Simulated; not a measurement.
# Pr2Pb4Ge4, r2SCAN +U: a self-consistent calculation at fixed positions

Program: an electronic-structure code (development build), plane waves with its own PAW datasets. The cell is a known structure type with other elements put in, at an estimated volume. It was generated, and needn't be a real material.

## Input

Lengths are in Å, energies in eV and positions fractional. Keys for the starting density, mixing and convergence are left out.

```yaml
crystal:
  lattice:
    - [4.59203123, 4.59203123, 0.0]
    - [-4.59203123, 4.59203123, 0.0]
    - [2.29601562, 2.29601562, -6.02768358]
  atoms:
    - { symbol: Pr, position: [0.0, 0.0, 0.0], spin: 2.0 }
    - { symbol: Pr, position: [0.5, 0.5, 0.0], spin: -2.0 }
    - { symbol: Pb, position: [0.0, 0.75, 0.5] }
    - { symbol: Pb, position: [0.5, 0.25, 0.5] }
    - { symbol: Pb, position: [0.0, 0.25, 0.5] }
    - { symbol: Pb, position: [0.5, 0.75, 0.5] }
    - { symbol: Ge, position: [0.3807, 0.0, 0.2386] }
    - { symbol: Ge, position: [0.8807, 0.5, 0.2386] }
    - { symbol: Ge, position: [0.1193, 0.5, 0.7614] }
    - { symbol: Ge, position: [0.6193, 0.0, 0.7614] }
kpoints:
  mp_grid: { grid: [3, 3, 3], shift: [0.0, 0.5, 0.0] }
magnetization:
  spin_polarized: true
scf:
  occupations: { method: fermi_dirac }
hamiltonian:
  pseudopotentials: { kind: paw }
  xc: r2scan
  hubbard:
    projectors: all-electron-ortho-atomic
    sites: [{ species: Pr, l: f, u_eff: 7.26 }]
basis:
  ecutwfc: 500
```

## Result

- Free energy: -78790.3213 eV per cell, -7879.0321 eV per atom (its zero depends on the PAW datasets)
- Energy extrapolated to zero smearing: -78790.2427 eV per cell
- Valence electrons: 138
- k-points at the start of the run: 14 (the crystal's symmetry wasn't imposed)
- Spin: collinear
- Total spin moment of the cell: about 0.0 μB

Electrons near each atom are the smooth valence density's integral over a sphere (radii in Å: Pr 1.40, Pb 1.40, Ge 1.40). The spheres may overlap, only waves up to 11 Å⁻¹ are summed, and the values aren't ionic charges. The spin moments are the program's own, from other spheres that don't overlap.

| Atom | Electrons | Spin moment, μB |
|---|---|---|
| Pr 1 | 10.58 | 2.96 |
| Pr 2 | 10.58 | -2.96 |
| Pb 3 | 12.23 | 0.00 |
| Pb 4 | 12.23 | 0.00 |
| Pb 5 | 12.23 | 0.00 |
| Pb 6 | 12.23 | 0.00 |
| Ge 7 | 12.94 | 0.00 |
| Ge 8 | 12.94 | 0.00 |
| Ge 9 | 12.94 | 0.00 |
| Ge 10 | 12.94 | 0.00 |

Long-wave Fourier components of the smooth valence density, as its integral over the cell times exp(-iG·r), in electrons:

| h k l | d, Å | Re | Im |
|---|---|---|---|
| 0 0 1 | 6.028 | -22.7 | 0.00 |
| 1 1 1 | 4.291 | -16.9 | 0.00 |
| 1 -1 1 | 4.291 | -16.9 | 0.00 |
| 1 1 0 | 4.291 | -16.9 | 0.00 |
| 1 -1 0 | 4.291 | -16.9 | 0.00 |
| 0 2 0 | 3.247 | 20.9 | 0.00 |
| 2 0 1 | 3.247 | 20.8 | 0.00 |
| 1 1 2 | 3.024 | 36.3 | 0.00 |
| 1 -1 2 | 3.024 | 36.3 | 0.00 |
| 1 1 -1 | 3.024 | 36.3 | 0.00 |
| 1 -1 -1 | 3.024 | 36.3 | 0.00 |
| 0 0 2 | 3.014 | 3.37 | 0.00 |
| 2 0 2 | 2.859 | 42.2 | 0.00 |
| 0 2 1 | 2.859 | 42.2 | 0.00 |

A later search on this cell and these settings reached a lower state, so the state above isn't the ground state. An open f shell has many self-consistent states, and a run often ends in a higher one.
